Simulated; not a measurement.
# Rb4Si4H8, r2SCAN: a self-consistent calculation at fixed positions

Program: an electronic-structure code (development build), plane waves with its own PAW datasets. The cell is a known structure type with other elements put in, at an estimated volume. It was generated, and needn't be a real material.

## Input

Lengths are in Å, energies in eV and positions fractional. Keys for the starting density, mixing and convergence are left out.

```yaml
crystal:
  lattice:
    - [7.388957, 0.0, 0.0]
    - [0.0, 4.444913, 0.0]
    - [0.0, 0.0, 9.463805]
  atoms:
    - { symbol: Rb, position: [0.3828, 0.25, 0.1734] }
    - { symbol: Rb, position: [0.1172, 0.75, 0.6734] }
    - { symbol: Rb, position: [0.8828, 0.25, 0.3266] }
    - { symbol: Rb, position: [0.6172, 0.75, 0.8266] }
    - { symbol: Si, position: [0.4365, 0.25, 0.5351] }
    - { symbol: Si, position: [0.0635, 0.75, 0.0351] }
    - { symbol: Si, position: [0.9365, 0.25, 0.9649] }
    - { symbol: Si, position: [0.5635, 0.75, 0.4649] }
    - { symbol: H, position: [0.2229, 0.25, 0.4822] }
    - { symbol: H, position: [0.2771, 0.75, 0.9822] }
    - { symbol: H, position: [0.7229, 0.25, 0.0178] }
    - { symbol: H, position: [0.7771, 0.75, 0.5178] }
    - { symbol: H, position: [0.1044, 0.75, 0.2056] }
    - { symbol: H, position: [0.3956, 0.25, 0.7056] }
    - { symbol: H, position: [0.6044, 0.75, 0.2944] }
    - { symbol: H, position: [0.8956, 0.25, 0.7944] }
kpoints:
  mp_grid: { grid: [3, 4, 2], shift: [0.5, 0.0, 0.0] }
magnetization:
  spin_polarized: false
scf:
  occupations: { method: fermi_dirac, width: 0.1028 }
  lower_state_search: "off"
hamiltonian:
  pseudopotentials: { kind: paw }
  xc: r2scan
basis:
  ecutwfc: 500
```

## Result

- Free energy: -15794.6352 eV per cell, -987.1647 eV per atom (its zero depends on the PAW datasets)
- Energy extrapolated to zero smearing: -15794.5133 eV per cell
- Valence electrons: 60
- k-points at the start of the run: 12
- Spin: not polarised

Electrons near each atom are the smooth valence density's integral over a sphere (radii in Å: Rb 1.40, Si 1.40, H 0.66). The spheres may overlap, only waves up to 11 Å⁻¹ are summed, and the values aren't ionic charges.

| Atom | Electrons |
|---|---|
| Rb 1 | 7.48 |
| Rb 2 | 7.48 |
| Rb 3 | 7.48 |
| Rb 4 | 7.48 |
| Si 5 | 3.41 |
| Si 6 | 3.41 |
| Si 7 | 3.41 |
| Si 8 | 3.41 |
| H 9 | 0.66 |
| H 10 | 0.66 |
| H 11 | 0.66 |
| H 12 | 0.66 |
| H 13 | 0.66 |
| H 14 | 0.66 |
| H 15 | 0.66 |
| H 16 | 0.66 |

Long-wave Fourier components of the smooth valence density, as its integral over the cell times exp(-iG·r), in electrons:

| h k l | d, Å | Re | Im |
|---|---|---|---|
| 1 0 1 | 5.824 | 0.97 | 0.00 |
| 1 0 -1 | 5.824 | 0.97 | 0.00 |
| 0 0 2 | 4.732 | -5.15 | 0.00 |
| 0 1 1 | 4.023 | -15.2 | 0.00 |
| 0 1 -1 | 4.023 | 15.2 | 0.00 |
| 1 0 2 | 3.985 | -13.6 | 0.00 |
| 1 0 -2 | 3.985 | 13.6 | 0.00 |
| 2 0 0 | 3.695 | 4.55 | 0.00 |
| 1 1 1 | 3.533 | -0.45 | 0.00 |
| 1 1 -1 | 3.533 | -0.45 | 0.00 |
| 1 -1 1 | 3.533 | 0.45 | 0.00 |
| 1 -1 -1 | 3.533 | 0.45 | 0.00 |
| 2 0 1 | 3.442 | 13.3 | 0.00 |
| 2 0 -1 | 3.442 | -13.3 | 0.00 |

This state isn't known to be the ground state.
